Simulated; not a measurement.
# Br4AgCsI2Pd, r2SCAN: a self-consistent calculation at fixed positions

Program: an electronic-structure code (development build), plane waves with its own PAW datasets. The cell is a crystal's, with a point defect. It was generated, and needn't be a real material.

## Input

Lengths are in Å, energies in eV and positions fractional. Keys for the starting density, mixing and convergence are left out.

```yaml
crystal:
  lattice:
    - [-4.166282, 4.18957, 4.453697]
    - [4.112895, -4.121147, 4.340163]
    - [4.111519, 4.066384, -4.389923]
  atoms:
    - { symbol: Br, position: [0.195672, 0.20984, 0.418995] }
    - { symbol: Br, position: [0.224135, 0.81238, 0.036571] }
    - { symbol: Br, position: [0.831982, 0.8172, 0.595708] }
    - { symbol: Br, position: [0.796378, 0.162072, 0.984929] }
    - { symbol: Ag, position: [0.258198, 0.751968, 0.505039] }
    - { symbol: Cs, position: [0.777376, 0.24906, 0.475165] }
    - { symbol: I, position: [0.360622, 0.33636, 0.026654] }
    - { symbol: I, position: [0.617097, 0.633447, 0.968259] }
    - { symbol: Pd, position: [0.04191, 0.98429, 0.966463] }
kpoints:
  mp_grid: { grid: [3, 3, 3], shift: [0.5, 0.5, 0.5] }
magnetization:
  spin_polarized: false
scf:
  occupations: { method: fermi_dirac }
  lower_state_search: "off"
hamiltonian:
  pseudopotentials: { kind: paw }
  xc: r2scan
basis:
  ecutwfc: 500
```

## Result

- Free energy: -46505.9982 eV per cell, -5167.3331 eV per atom (its zero depends on the PAW datasets)
- Energy extrapolated to zero smearing: -46505.9965 eV per cell
- Valence electrons: 108
- k-points at the start of the run: 14
- Spin: not polarised

Electrons near each atom are the smooth valence density's integral over a sphere (radii in Å: Br 1.40, Ag 1.40, Cs 1.40, I 1.40, Pd 1.40). The spheres may overlap, only waves up to 11 Å⁻¹ are summed, and the values aren't ionic charges.

| Atom | Electrons |
|---|---|
| Br 1 | 6.06 |
| Br 2 | 6.41 |
| Br 3 | 6.34 |
| Br 4 | 6.09 |
| Ag 5 | 17.63 |
| Cs 6 | 6.70 |
| I 7 | 15.08 |
| I 8 | 15.07 |
| Pd 9 | 17.82 |

Long-wave Fourier components of the smooth valence density, as its integral over the cell times exp(-iG·r), in electrons:

| h k l | d, Å | Re | Im |
|---|---|---|---|
| 1 0 0 | 6.065 | 2.61 | -16.5 |
| 1 0 -1 | 6.042 | 1.99 | 2.56 |
| 0 1 -1 | 5.972 | 10.1 | -12.6 |
| 0 1 0 | 5.970 | 7.54 | 10.2 |
| 1 -1 0 | 5.864 | 23.2 | -3.31 |
| 0 0 1 | 5.788 | 22.3 | 2.97 |
| 1 1 -1 | 4.396 | 2.41 | -4.91 |
| 1 -1 1 | 4.127 | 42.9 | -1.56 |
| 1 -1 -1 | 4.112 | 42.5 | -10.1 |
| 2 0 -1 | 3.551 | 22.9 | -12.8 |
| 1 1 0 | 3.505 | 28.5 | -3.26 |
| 1 1 -2 | 3.497 | 16.7 | -8.91 |
| 0 2 -1 | 3.485 | 22.2 | -4.49 |
| 2 -1 0 | 3.441 | -9.22 | 2.71 |

This state isn't known to be the ground state.
